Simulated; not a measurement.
# TbBi2O4I, PBE: a self-consistent calculation at fixed positions

Program: an electronic-structure code (development build), plane waves with its own PAW datasets. The cell is a known structure type with other elements put in, at an estimated volume. It was generated, and needn't be a real material.

## Input

Lengths are in Å, energies in eV and positions fractional. Keys for the starting density, mixing and convergence are left out.

```yaml
crystal:
  lattice:
    - [3.990989, 0.0, 0.0]
    - [0.0, 3.990989, 0.0]
    - [0.0, 0.0, 9.631839]
  atoms:
    - { symbol: Tb, position: [0.0, 0.0, 0.0], spin: 6.0 }
    - { symbol: Bi, position: [0.5, 0.5, 0.7344] }
    - { symbol: Bi, position: [0.5, 0.5, 0.2656] }
    - { symbol: O, position: [0.5, 0.0, 0.847] }
    - { symbol: O, position: [0.0, 0.5, 0.847] }
    - { symbol: O, position: [0.5, 0.0, 0.153] }
    - { symbol: O, position: [0.0, 0.5, 0.153] }
    - { symbol: I, position: [0.0, 0.0, 0.5] }
kpoints:
  mp_grid: { grid: [5, 5, 2], shift: [0.0, 0.0, 0.0] }
magnetization:
  spin_polarized: true
scf:
  occupations: { method: fermi_dirac }
hamiltonian:
  pseudopotentials: { kind: paw }
  xc: pbe
basis:
  ecutwfc: 420
```

## Result

- Free energy: -44524.4336 eV per cell, -5565.5542 eV per atom (its zero depends on the PAW datasets)
- Energy extrapolated to zero smearing: -44524.3541 eV per cell
- Valence electrons: 90
- k-points at the start of the run: 12
- Spin: collinear
- Total spin moment of the cell: about 6.0 μB

Electrons near each atom are the smooth valence density's integral over a sphere (radii in Å: Tb 1.40, Bi 1.40, O 0.95, I 1.40). The spheres may overlap, only waves up to 11 Å⁻¹ are summed, and the values aren't ionic charges. The spin moments are the program's own, from other spheres that don't overlap.

| Atom | Electrons | Spin moment, μB |
|---|---|---|
| Tb 1 | 16.60 | 5.89 |
| Bi 2 | 12.68 | 0.00 |
| Bi 3 | 12.68 | 0.00 |
| O 4 | 5.65 | 0.01 |
| O 5 | 5.65 | 0.01 |
| O 6 | 5.65 | 0.01 |
| O 7 | 5.65 | 0.01 |
| I 8 | 15.13 | 0.00 |

Long-wave Fourier components of the smooth valence density, as its integral over the cell times exp(-iG·r), in electrons:

| h k l | d, Å | Re | Im |
|---|---|---|---|
| 0 0 1 | 9.632 | 12.5 | 0.00 |
| 0 0 2 | 4.816 | -0.78 | 0.00 |
| 0 1 0 | 3.991 | 6.39 | 0.00 |
| 1 0 0 | 3.991 | 6.39 | 0.00 |
| 0 1 1 | 3.687 | 3.33 | 0.00 |
| 0 1 -1 | 3.687 | 3.33 | 0.00 |
| 1 0 1 | 3.687 | 3.33 | 0.00 |
| 1 0 -1 | 3.687 | 3.33 | 0.00 |
| 0 0 3 | 3.211 | -12.0 | 0.00 |
| 0 1 2 | 3.073 | 37.8 | 0.00 |
| 0 1 -2 | 3.073 | 37.8 | 0.00 |
| 1 0 2 | 3.073 | 37.8 | 0.00 |
| 1 0 -2 | 3.073 | 37.8 | 0.00 |
| 1 1 0 | 2.822 | 17.8 | 0.00 |

This state isn't known to be the ground state. An open f shell has many self-consistent states, and a run often ends in a higher one.
